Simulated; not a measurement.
# La2Tl8Sn6, r2SCAN: a self-consistent calculation at fixed positions

Program: an electronic-structure code (development build), plane waves with its own PAW datasets. The cell is a known structure type with other elements put in, at an estimated volume. It was generated, and needn't be a real material.

## Input

Lengths are in Å, energies in eV and positions fractional. Keys for the starting density, mixing and convergence are left out.

```yaml
crystal:
  lattice:
    - [6.859418, 0.0, 0.0]
    - [0.0, 6.859418, 0.0]
    - [0.0, 0.0, 8.713964]
  atoms:
    - { symbol: La, position: [0.25, 0.25, 0.02013] }
    - { symbol: La, position: [0.75, 0.75, 0.97987] }
    - { symbol: Tl, position: [0.48269, 0.01731, 0.67259] }
    - { symbol: Tl, position: [0.48269, 0.48269, 0.67259] }
    - { symbol: Tl, position: [0.01731, 0.48269, 0.67259] }
    - { symbol: Tl, position: [0.01731, 0.01731, 0.67259] }
    - { symbol: Tl, position: [0.98269, 0.98269, 0.32741] }
    - { symbol: Tl, position: [0.98269, 0.51731, 0.32741] }
    - { symbol: Tl, position: [0.51731, 0.51731, 0.32741] }
    - { symbol: Tl, position: [0.51731, 0.98269, 0.32741] }
    - { symbol: Sn, position: [0.75, 0.25, 0.8466] }
    - { symbol: Sn, position: [0.25, 0.75, 0.8466] }
    - { symbol: Sn, position: [0.25, 0.75, 0.1534] }
    - { symbol: Sn, position: [0.75, 0.25, 0.1534] }
    - { symbol: Sn, position: [0.25, 0.25, 0.4756] }
    - { symbol: Sn, position: [0.75, 0.75, 0.5244] }
kpoints:
  mp_grid: { grid: [3, 3, 2], shift: [0.0, 0.0, 0.5] }
magnetization:
  spin_polarized: false
scf:
  occupations: { method: fermi_dirac }
  lower_state_search: "off"
hamiltonian:
  pseudopotentials: { kind: paw }
  xc: r2scan
basis:
  ecutwfc: 500
```

## Result

- Free energy: -140425.6511 eV per cell, -8776.6032 eV per atom (its zero depends on the PAW datasets)
- Energy extrapolated to zero smearing: -140425.5570 eV per cell
- Valence electrons: 210
- k-points at the start of the run: 3
- Spin: not polarised

Electrons near each atom are the smooth valence density's integral over a sphere (radii in Å: La 1.40, Tl 1.40, Sn 1.40). The spheres may overlap, only waves up to 11 Å⁻¹ are summed, and the values aren't ionic charges.

| Atom | Electrons |
|---|---|
| La 1 | 8.11 |
| La 2 | 8.11 |
| Tl 3 | 11.53 |
| Tl 4 | 11.53 |
| Tl 5 | 11.53 |
| Tl 6 | 11.53 |
| Tl 7 | 11.53 |
| Tl 8 | 11.53 |
| Tl 9 | 11.53 |
| Tl 10 | 11.53 |
| Sn 11 | 12.45 |
| Sn 12 | 12.45 |
| Sn 13 | 12.45 |
| Sn 14 | 12.45 |
| Sn 15 | 12.47 |
| Sn 16 | 12.47 |

Long-wave Fourier components of the smooth valence density, as its integral over the cell times exp(-iG·r), in electrons:

| h k l | d, Å | Re | Im |
|---|---|---|---|
| 0 0 1 | 8.714 | -21.7 | 0.00 |
| 0 1 1 | 5.390 | 2.53 | 0.00 |
| 0 1 -1 | 5.390 | -2.53 | 0.00 |
| 1 0 1 | 5.390 | 2.53 | 0.00 |
| 1 0 -1 | 5.390 | -2.53 | 0.00 |
| 1 1 0 | 4.850 | 7.35 | 0.00 |
| 1 -1 0 | 4.850 | -7.35 | 0.00 |
| 0 0 2 | 4.357 | -24.6 | 0.00 |
| 1 1 1 | 4.238 | 32.4 | 0.00 |
| 1 1 -1 | 4.238 | 32.4 | 0.00 |
| 1 -1 1 | 4.238 | -32.4 | 0.00 |
| 1 -1 -1 | 4.238 | -32.4 | 0.00 |
| 0 1 2 | 3.678 | -2.94 | 0.00 |
| 0 1 -2 | 3.678 | 2.94 | 0.00 |

This state isn't known to be the ground state.
